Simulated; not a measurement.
# Tl2Au2P2Se6, a composed functional: a self-consistent calculation at fixed positions

Program: an electronic-structure code (development build), plane waves with its own PAW datasets. The cell is strained, with displaced atoms. It was generated, and needn't be a real material.

## Input

Lengths are in Å, energies in eV and positions fractional. Keys for the starting density, mixing and convergence are left out.

```yaml
crystal:
  lattice:
    - [6.222282, 3.520619, -0.202304]
    - [6.21347, -3.50557, -0.094109]
    - [-1.797806, -3.406879, -7.231644]
  atoms:
    - { symbol: Tl, position: [0.062656, 0.315938, 0.77142] }
    - { symbol: Tl, position: [0.941129, 0.695519, 0.242186] }
    - { symbol: Au, position: [0.259196, 0.759414, 0.008445] }
    - { symbol: Au, position: [0.751085, 0.241256, 0.968644] }
    - { symbol: P, position: [0.330451, 0.06495, 0.32725] }
    - { symbol: P, position: [0.605143, 0.009434, 0.651126] }
    - { symbol: Se, position: [0.422197, 0.238657, 0.204628] }
    - { symbol: Se, position: [0.586898, 0.701026, 0.840596] }
    - { symbol: Se, position: [0.977398, 0.799448, 0.673419] }
    - { symbol: Se, position: [0.511861, 0.688958, 0.322535] }
    - { symbol: Se, position: [0.973354, 0.225175, 0.312127] }
    - { symbol: Se, position: [0.470523, 0.322022, 0.695351] }
kpoints:
  mp_grid: { grid: [4, 3, 3], shift: [0.5, 0.0, 0.5] }
magnetization:
  spin_polarized: false
scf:
  occupations: { method: methfessel_paxton, width: 0.236 }
  lower_state_search: "off"
hamiltonian:
  pseudopotentials: { kind: paw }
  xc: { exchange: r2scan, correlation: pbe }
basis:
  ecutwfc: 500
```

## Result

- Free energy: -83621.4814 eV per cell, -6968.4568 eV per atom (its zero depends on the PAW datasets)
- Energy extrapolated to zero smearing: -83621.4819 eV per cell
- Valence electrons: 170
- k-points at the start of the run: 18
- Spin: not polarised

Electrons near each atom are the smooth valence density's integral over a sphere (radii in Å: Tl 1.40, Au 1.40, P 1.39, Se 1.40). The spheres may overlap, only waves up to 11 Å⁻¹ are summed, and the values aren't ionic charges.

| Atom | Electrons |
|---|---|
| Tl 1 | 11.14 |
| Tl 2 | 11.12 |
| Au 3 | 17.80 |
| Au 4 | 17.98 |
| P 5 | 5.07 |
| P 6 | 4.88 |
| Se 7 | 15.23 |
| Se 8 | 14.85 |
| Se 9 | 15.10 |
| Se 10 | 15.14 |
| Se 11 | 15.17 |
| Se 12 | 15.64 |

Long-wave Fourier components of the smooth valence density, as its integral over the cell times exp(-iG·r), in electrons:

| h k l | d, Å | Re | Im |
|---|---|---|---|
| 0 0 1 | 7.324 | 20.3 | 0.45 |
| 1 1 0 | 6.073 | 16.6 | -1.41 |
| 0 1 0 | 5.881 | -7.15 | -1.91 |
| 1 0 -1 | 5.807 | 2.25 | 0.24 |
| 1 0 0 | 5.477 | -10.5 | 2.36 |
| 0 1 1 | 5.350 | -6.58 | -3.12 |
| 1 1 -1 | 5.267 | 38.3 | -9.95 |
| 1 1 1 | 4.246 | 6.65 | -1.92 |
| 0 1 -1 | 4.077 | 1.99 | 4.90 |
| 1 0 -2 | 3.976 | 13.7 | 5.77 |
| 1 0 1 | 3.668 | -15.0 | 0.38 |
| 0 0 2 | 3.662 | -40.0 | 9.88 |
| 0 1 2 | 3.575 | 4.72 | 3.31 |
| 2 1 -1 | 3.567 | 7.15 | 6.29 |

This state isn't known to be the ground state.
